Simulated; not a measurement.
# La2Fe2As2O2, r2SCAN +U: a self-consistent calculation at fixed positions

Program: an electronic-structure code (development build), plane waves with its own PAW datasets. The cell is strained, with displaced atoms. It was generated, and needn't be a real material.

## Input

Lengths are in Å, energies in eV and positions fractional. Keys for the starting density, mixing and convergence are left out.

```yaml
crystal:
  lattice:
    - [4.065982, -0.041096, -0.001031]
    - [-0.041096, 4.017666, -0.04672]
    - [-0.002234, -0.101199, 8.961644]
  atoms:
    - { symbol: La, position: [0.235684, 0.251243, 0.140791] }
    - { symbol: La, position: [0.728368, 0.724668, 0.858327] }
    - { symbol: Fe, position: [0.761246, 0.263321, 0.509059], spin: 4.0 }
    - { symbol: Fe, position: [0.254466, 0.752683, 0.501987], spin: -4.0 }
    - { symbol: As, position: [0.248733, 0.239537, 0.646957] }
    - { symbol: As, position: [0.751711, 0.735878, 0.342929] }
    - { symbol: O, position: [0.718682, 0.248807, 0.001552] }
    - { symbol: O, position: [0.233377, 0.751542, 0.005005] }
kpoints:
  mp_grid: { grid: [5, 5, 2], shift: [0.0, 0.5, 0.0] }
magnetization:
  spin_polarized: true
scf:
  occupations: { method: fermi_dirac }
hamiltonian:
  pseudopotentials: { kind: paw }
  xc: r2scan
  hubbard:
    projectors: all-electron-ortho-atomic
    sites: [{ species: Fe, l: d, u_eff: 3.56 }]
basis:
  ecutwfc: 500
```

## Result

- Free energy: -32374.5390 eV per cell, -4046.8174 eV per atom (its zero depends on the PAW datasets)
- Energy extrapolated to zero smearing: -32374.5386 eV per cell
- Valence electrons: 96
- k-points at the start of the run: 26
- Spin: collinear
- Total spin moment of the cell: about 0.0 μB

Electrons near each atom are the smooth valence density's integral over a sphere (radii in Å: La 1.40, Fe 1.40, As 1.40, O 0.95). The spheres may overlap, only waves up to 11 Å⁻¹ are summed, and the values aren't ionic charges. The spin moments are the program's own, from other spheres that don't overlap.

| Atom | Electrons | Spin moment, μB |
|---|---|---|
| La 1 | 8.26 | 0.00 |
| La 2 | 8.21 | 0.00 |
| Fe 3 | 15.56 | 3.18 |
| Fe 4 | 15.56 | -3.17 |
| As 5 | 14.54 | 0.00 |
| As 6 | 14.38 | 0.00 |
| O 7 | 5.74 | 0.00 |
| O 8 | 5.74 | 0.00 |

Long-wave Fourier components of the smooth valence density, as its integral over the cell times exp(-iG·r), in electrons:

| h k l | d, Å | Re | Im |
|---|---|---|---|
| 0 0 1 | 8.960 | -23.1 | 0.30 |
| 0 0 2 | 4.480 | 26.8 | -2.86 |
| 1 0 0 | 4.065 | 0.03 | -0.15 |
| 0 1 0 | 4.016 | -2.06 | -0.06 |
| 1 0 -1 | 3.703 | -11.0 | 1.48 |
| 1 0 1 | 3.701 | 8.46 | -0.45 |
| 0 1 -1 | 3.697 | -10.6 | -0.28 |
| 0 1 1 | 3.634 | 11.5 | 1.20 |
| 0 1 -2 | 3.025 | 27.5 | 0.84 |
| 1 0 -2 | 3.012 | 26.3 | -0.43 |
| 1 0 2 | 3.009 | -26.2 | -2.35 |
| 0 0 3 | 2.987 | -1.04 | 3.58 |
| 0 1 2 | 2.957 | -27.6 | -3.02 |
| 1 -1 0 | 2.887 | -3.99 | -2.65 |

This state isn't known to be the ground state.
